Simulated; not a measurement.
# Pd2Si2La, HSE06: a self-consistent calculation at fixed positions

Program: an electronic-structure code (development build), plane waves with its own PAW datasets. The cell is strained, with displaced atoms. It was generated, and needn't be a real material.

## Input

Lengths are in Å, energies in eV and positions fractional. Keys for the starting density, mixing and convergence are left out.

```yaml
crystal:
  lattice:
    - [-0.08055, 4.29347, -0.035114]
    - [4.400158, -0.08055, -0.110849]
    - [2.288036, 2.14708, -5.075745]
  atoms:
    - { symbol: Pd, position: [0.729529, 0.290094, 0.511427], spin: 1.0 }
    - { symbol: Pd, position: [0.255852, 0.751581, 0.574773], spin: 1.0 }
    - { symbol: Si, position: [0.349618, 0.372507, 0.241486] }
    - { symbol: Si, position: [0.61974, 0.64771, 0.72835] }
    - { symbol: La, position: [0.97122, 0.004848, 0.990737] }
kpoints:
  mp_grid: { grid: [3, 3, 2], shift: [0, 0, 0] }
magnetization:
  spin_polarized: true
scf:
  occupations: { method: fermi_dirac, width: 0.0714 }
hamiltonian:
  pseudopotentials: { kind: paw }
  xc: hse06
basis:
  ecutwfc: 420
```

## Result

The hybrid ran on the mesh above. Its free energy and density were then corrected to a 5×5×4 mesh, by adding the change that a PBE run showed between the two meshes.

- Free energy: -21481.5967 eV per cell, -4296.3193 eV per atom (its zero depends on the PAW datasets)
- Valence electrons: 55
- k-points at the start of the run: 10
- Spin: collinear, with every site's spin moment under 0.01 μB

Electrons near each atom are the smooth valence density's integral over a sphere (radii in Å: Pd 1.40, Si 1.40, La 1.40). The spheres may overlap, only waves up to 11 Å⁻¹ are summed, and the values aren't ionic charges.

| Atom | Electrons |
|---|---|
| Pd 1 | 17.55 |
| Pd 2 | 17.72 |
| Si 3 | 3.28 |
| Si 4 | 4.06 |
| La 5 | 8.15 |

Long-wave Fourier components of the smooth valence density, as the integral over the cell of the density times exp(-iG·r), in electrons:

| h k l | d, Å | Re | Im |
|---|---|---|---|
| 0 0 1 | 4.997 | -21.7 | 8.45 |
| 0 1 1 | 4.100 | 1.04 | 0.95 |
| 1 0 1 | 3.968 | 10.5 | -0.88 |
| 0 1 0 | 3.948 | -0.06 | 0.43 |
| 1 0 0 | 3.918 | 0.88 | 0.69 |
| 1 -1 0 | 3.129 | -16.8 | -2.88 |
| 1 1 1 | 3.014 | -15.7 | 9.23 |
| 0 1 2 | 2.723 | 8.90 | -3.27 |
| 1 -1 -1 | 2.681 | 22.2 | 9.60 |
| 1 0 2 | 2.654 | -4.67 | 5.89 |
| 1 1 2 | 2.637 | 18.7 | -10.7 |
| 1 -1 1 | 2.624 | 21.8 | -1.02 |
| 1 0 -1 | 2.609 | 1.64 | -0.35 |
| 0 1 -1 | 2.591 | 10.3 | 0.52 |

This state isn't known to be the ground state.
